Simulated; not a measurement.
# Ti2Cd2, r2SCAN with spin-orbit coupling: a self-consistent calculation at fixed positions

Program: an electronic-structure code (development build), plane waves with its own PAW datasets. The cell is strained, with displaced atoms. It was generated, and needn't be a real material.

## Input

Lengths are in Å, energies in eV and positions fractional. Keys for the starting density, mixing and convergence are left out.

```yaml
crystal:
  lattice:
    - [2.964017, 0.015064, -0.022186]
    - [0.015064, 2.967337, 0.008824]
    - [-0.068406, 0.027208, 9.177198]
  atoms:
    - { symbol: Ti, position: [0.007522, 0.470396, 0.622232], spin: 1, spin_axis: [0.99996, 0.00508, -0.00748] }
    - { symbol: Ti, position: [0.494949, 0.969315, 0.375132], spin: 1, spin_axis: [0.99996, 0.00508, -0.00748] }
    - { symbol: Cd, position: [0.974121, 0.51545, 0.122081] }
    - { symbol: Cd, position: [0.559657, 0.943555, 0.874237] }
kpoints:
  mp_grid: { grid: [6, 6, 2], shift: [0.5, 0.0, 0.0] }
magnetization:
  noncollinear: true
  spin_orbit: true
scf:
  occupations: { method: fermi_dirac }
hamiltonian:
  pseudopotentials: { kind: paw_fr }
  xc: r2scan
basis:
  ecutwfc: 500
```

## Result

- Free energy: -21527.5328 eV per cell, -5381.8832 eV per atom (its zero depends on the PAW datasets)
- Energy extrapolated to zero smearing: -21527.4916 eV per cell
- Valence electrons: 64
- k-points at the start of the run: 72
- Spin: spinor wavefunctions
- Total spin moment of the cell: about (0.0, 0.0, 0.0) μB

Electrons near each atom are the smooth valence density's integral over a sphere (radii in Å: Ti 1.40, Cd 1.40). The spheres may overlap, only waves up to 11 Å⁻¹ are summed, and the values aren't ionic charges. The spin moments are the program's own, under a smooth weight round each atom that overlaps its neighbours', so an atom can show some of a neighbour's spin and they needn't add up to the total.

| Atom | Electrons | Spin moment (x, y, z), μB |
|---|---|---|
| Ti 1 | 10.65 | -0.73, 0.00, 0.01 |
| Ti 2 | 10.64 | 0.74, 0.00, -0.01 |
| Cd 3 | 18.84 | 0.00, 0.00, 0.00 |
| Cd 4 | 18.84 | 0.00, 0.00, 0.00 |

Long-wave Fourier components of the smooth valence density, as its integral over the cell times exp(-iG·r), in electrons:

| h k l | d, Å | Re | Im |
|---|---|---|---|
| 0 0 1 | 9.176 | 11.0 | 0.18 |
| 0 0 2 | 4.588 | 0.88 | 0.02 |
| 0 0 3 | 3.059 | -8.92 | -0.41 |
| 0 1 0 | 2.967 | -0.78 | 6.01 |
| 1 0 0 | 2.964 | 0.75 | 6.50 |
| 1 0 -1 | 2.833 | 2.49 | 13.1 |
| 0 1 1 | 2.828 | -1.16 | 12.2 |
| 0 1 -1 | 2.818 | -0.13 | -4.09 |
| 1 0 1 | 2.808 | -1.19 | -2.58 |
| 1 0 -2 | 2.507 | 3.21 | 34.7 |
| 0 1 2 | 2.498 | -5.95 | 34.5 |
| 0 1 -2 | 2.485 | 4.47 | -34.4 |
| 1 0 2 | 2.473 | -1.73 | -34.2 |
| 0 0 4 | 2.294 | -32.7 | -1.36 |

This state isn't known to be the ground state.
